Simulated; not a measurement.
# Si4Sm2Ni4, PBE: a self-consistent calculation at fixed positions

Program: an electronic-structure code (development build), plane waves with its own PAW datasets. The cell is a known structure type with other elements put in, at an estimated volume. It was generated, and needn't be a real material.

## Input

Lengths are in Å, energies in eV and positions fractional. Keys for the starting density, mixing and convergence are left out.

```yaml
crystal:
  lattice:
    - [3.99421679, 3.99421679, 0.0]
    - [5.99132468, 1.99710789, -4.89131054]
    - [1.99710789, 5.99132468, -4.89131054]
  atoms:
    - { symbol: Si, position: [0.25, 0.125, 0.125], spin: 0.0 }
    - { symbol: Si, position: [0.75, 0.625, 0.625], spin: 0.0 }
    - { symbol: Si, position: [0.25, 0.375, 0.375], spin: 0.0 }
    - { symbol: Si, position: [0.75, 0.875, 0.875], spin: 0.0 }
    - { symbol: Sm, position: [0.0, 0.0, 0.0], spin: 5.0 }
    - { symbol: Sm, position: [0.5, 0.5, 0.5], spin: -5.0 }
    - { symbol: Ni, position: [0.25, 0.0, 0.5], spin: 2.0 }
    - { symbol: Ni, position: [0.75, 0.5, 0.0], spin: -2.0 }
    - { symbol: Ni, position: [0.25, 0.5, 0.0], spin: 2.0 }
    - { symbol: Ni, position: [0.75, 0.0, 0.5], spin: -2.0 }
kpoints:
  mp_grid: { grid: [5, 4, 4], shift: [0.0, 0.5, 0.5] }
magnetization:
  spin_polarized: true
scf:
  occupations: { method: fermi_dirac }
hamiltonian:
  pseudopotentials: { kind: paw }
  xc: pbe
basis:
  ecutwfc: 420
```

## Result

- Free energy: -42398.6281 eV per cell, -4239.8628 eV per atom (its zero depends on the PAW datasets)
- Energy extrapolated to zero smearing: -42398.3127 eV per cell
- Valence electrons: 120
- k-points at the start of the run: 40 (the crystal's symmetry wasn't imposed)
- Spin: collinear
- Total spin moment of the cell: about 0.0 μB

Electrons near each atom are the smooth valence density's integral over a sphere (radii in Å: Si 1.40, Sm 1.40, Ni 1.38). The spheres may overlap, only waves up to 11 Å⁻¹ are summed, and the values aren't ionic charges. The spin moments are the program's own, from other spheres that don't overlap.

| Atom | Electrons | Spin moment, μB |
|---|---|---|
| Si 1 | 3.66 | 0.00 |
| Si 2 | 3.66 | 0.00 |
| Si 3 | 3.66 | 0.00 |
| Si 4 | 3.66 | 0.00 |
| Sm 5 | 13.79 | 5.44 |
| Sm 6 | 13.79 | -5.44 |
| Ni 7 | 17.86 | 0.00 |
| Ni 8 | 17.86 | 0.00 |
| Ni 9 | 17.86 | 0.00 |
| Ni 10 | 17.86 | 0.00 |

Long-wave Fourier components of the smooth valence density, as its integral over the cell times exp(-iG·r), in electrons:

| h k l | d, Å | Re | Im |
|---|---|---|---|
| 0 1 1 | 4.891 | -39.6 | 0.00 |
| 1 0 1 | 3.698 | 15.9 | 0.00 |
| 1 1 0 | 3.698 | 15.9 | 0.00 |
| 1 1 2 | 3.698 | 15.9 | 0.00 |
| 1 2 1 | 3.698 | 15.9 | 0.00 |
| 0 1 -1 | 2.824 | -33.0 | 0.00 |
| 2 2 2 | 2.824 | -33.0 | 0.00 |
| 1 0 -1 | 2.526 | 16.0 | 0.00 |
| 1 -1 0 | 2.526 | 16.0 | 0.00 |
| 1 2 3 | 2.526 | 16.0 | 0.00 |
| 1 3 2 | 2.526 | 16.0 | 0.00 |
| 2 1 1 | 2.446 | 62.3 | 0.00 |
| 0 0 2 | 2.446 | 62.3 | 0.00 |
| 0 2 0 | 2.446 | 62.3 | 0.00 |

This state isn't known to be the ground state. An open f shell has many self-consistent states, and a run often ends in a higher one.
